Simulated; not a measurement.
# Cu2Ba2Li4O4, r2SCAN +U: a self-consistent calculation at fixed positions

Program: an electronic-structure code (development build), plane waves with its own PAW datasets. The cell is a known structure type with other elements put in, at an estimated volume. It was generated, and needn't be a real material.

## Input

Lengths are in Å, energies in eV and positions fractional. Keys for the starting density, mixing and convergence are left out.

```yaml
crystal:
  lattice:
    - [0.0, 4.00270433, 0.0]
    - [4.00270433, 0.0, 0.0]
    - [4.00270433, 4.00270433, -10.07475133]
  atoms:
    - { symbol: Cu, position: [0.0, 0.0, 0.0] }
    - { symbol: Cu, position: [0.0, 0.0, 0.5] }
    - { symbol: Ba, position: [0.581, 0.581, 0.419] }
    - { symbol: Ba, position: [0.581, 0.581, 0.919] }
    - { symbol: Li, position: [0.266, 0.766, 0.234] }
    - { symbol: Li, position: [0.266, 0.766, 0.734] }
    - { symbol: Li, position: [0.766, 0.266, 0.234] }
    - { symbol: Li, position: [0.766, 0.266, 0.734] }
    - { symbol: O, position: [0.833, 0.833, 0.167] }
    - { symbol: O, position: [0.833, 0.833, 0.667] }
    - { symbol: O, position: [0.159, 0.159, 0.341] }
    - { symbol: O, position: [0.159, 0.159, 0.841] }
kpoints:
  mp_grid: { grid: [5, 5, 2], shift: [0.5, 0.5, 0.0] }
magnetization:
  spin_polarized: true
scf:
  occupations: { method: gaussian, width: 0.1043 }
hamiltonian:
  pseudopotentials: { kind: paw }
  xc: r2scan
  hubbard:
    projectors: all-electron-ortho-atomic
    sites: [{ species: Cu, l: d, u_eff: 6.74 }]
basis:
  ecutwfc: 500
```

## Result

- Free energy: -28286.4720 eV per cell, -2357.2060 eV per atom (its zero depends on the PAW datasets)
- Energy extrapolated to zero smearing: -28286.4683 eV per cell
- Valence electrons: 94
- k-points at the start of the run: 18
- Spin: collinear
- Total spin moment of the cell: about 1.9 μB

Electrons near each atom are the smooth valence density's integral over a sphere (radii in Å: Cu 1.40, Ba 1.40, Li 1.40, O 0.95). The spheres may overlap, only waves up to 11 Å⁻¹ are summed, and the values aren't ionic charges. The spin moments are the program's own, from other spheres that don't overlap.

| Atom | Electrons | Spin moment, μB |
|---|---|---|
| Cu 1 | 20.55 | 0.01 |
| Cu 2 | 20.55 | 0.01 |
| Ba 3 | 7.58 | 0.13 |
| Ba 4 | 7.58 | 0.13 |
| Li 5 | 3.02 | 0.01 |
| Li 6 | 3.02 | 0.01 |
| Li 7 | 3.02 | 0.01 |
| Li 8 | 3.02 | 0.01 |
| O 9 | 5.80 | 0.03 |
| O 10 | 5.80 | 0.03 |
| O 11 | 5.86 | 0.04 |
| O 12 | 5.86 | 0.04 |

Long-wave Fourier components of the smooth valence density, as its integral over the cell times exp(-iG·r), in electrons:

| h k l | d, Å | Re | Im |
|---|---|---|---|
| 0 0 2 | 5.037 | 21.7 | 9.87 |
| 0 1 0 | 3.720 | 33.9 | 5.03 |
| 0 1 2 | 3.720 | 33.9 | -5.03 |
| 1 0 0 | 3.720 | 33.9 | 5.03 |
| 1 0 2 | 3.720 | 33.9 | -5.03 |
| 1 1 2 | 2.830 | 44.5 | 0.00 |
| 1 -1 0 | 2.830 | 44.5 | 0.00 |
| 0 1 4 | 2.573 | 10.7 | -3.69 |
| 0 1 -2 | 2.573 | 10.7 | 3.69 |
| 1 0 4 | 2.573 | 10.7 | -3.69 |
| 1 0 -2 | 2.573 | 10.7 | 3.69 |
| 0 0 4 | 2.519 | 22.3 | 7.80 |
| 1 1 0 | 2.467 | 27.8 | -5.42 |
| 1 1 4 | 2.467 | 27.8 | 5.42 |

This state isn't known to be the ground state.
